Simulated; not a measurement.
# TeTa2, PBE: a self-consistent calculation at fixed positions

Program: an electronic-structure code (development build), plane waves with its own PAW datasets. The cell is a known structure type with other elements put in, then strained and with its atoms displaced. It was generated, and needn't be a real material.

## Input

Lengths are in Å, energies in eV and positions fractional. Keys for the starting density, mixing and convergence are left out.

```yaml
crystal:
  lattice:
    - [-0.009732, 3.607234, -0.00736]
    - [3.600816, -0.009732, 0.001908]
    - [1.792438, 1.810724, -5.867933]
  atoms:
    - { symbol: Te, position: [0.99549, 0.959489, 0.006956] }
    - { symbol: Ta, position: [0.371261, 0.380416, 0.33007] }
    - { symbol: Ta, position: [0.624831, 0.672909, 0.664474] }
kpoints:
  mp_grid: { grid: [5, 5, 3], shift: [0.0, 0.5, 0.5] }
magnetization:
  spin_polarized: false
scf:
  occupations: { method: fermi_dirac }
  lower_state_search: "off"
hamiltonian:
  pseudopotentials: { kind: paw }
  xc: pbe
basis:
  ecutwfc: 420
```

## Result

- Free energy: -26842.0630 eV per cell, -8947.3543 eV per atom (its zero depends on the PAW datasets)
- Energy extrapolated to zero smearing: -26841.9823 eV per cell
- Valence electrons: 42
- k-points at the start of the run: 38
- Spin: not polarised

Electrons near each atom are the smooth valence density's integral over a sphere (radii in Å: Te 1.40, Ta 1.40). The spheres may overlap, only waves up to 11 Å⁻¹ are summed, and the values aren't ionic charges.

| Atom | Electrons |
|---|---|
| Te 1 | 14.09 |
| Ta 2 | 10.82 |
| Ta 3 | 10.78 |

Long-wave Fourier components of the smooth valence density, as its integral over the cell times exp(-iG·r), in electrons:

| h k l | d, Å | Re | Im |
|---|---|---|---|
| 0 0 1 | 5.865 | 2.93 | -0.79 |
| 1 0 1 | 3.452 | 6.49 | -0.26 |
| 1 0 0 | 3.444 | -0.09 | 0.16 |
| 0 1 0 | 3.443 | 1.12 | 4.18 |
| 0 1 1 | 3.441 | 4.54 | 3.09 |
| 0 0 2 | 2.933 | 3.05 | -1.04 |
| 1 0 2 | 2.657 | 18.9 | 0.01 |
| 0 1 -1 | 2.650 | 18.7 | 0.42 |
| 0 1 2 | 2.647 | 18.9 | -0.07 |
| 1 0 -1 | 2.646 | 19.0 | 0.53 |
| 1 -1 0 | 2.555 | 18.0 | 0.08 |
| 1 1 1 | 2.542 | 17.2 | 0.55 |
| 1 -1 1 | 2.346 | 1.68 | -3.01 |
| 1 -1 -1 | 2.340 | 3.70 | -1.86 |

This state isn't known to be the ground state.
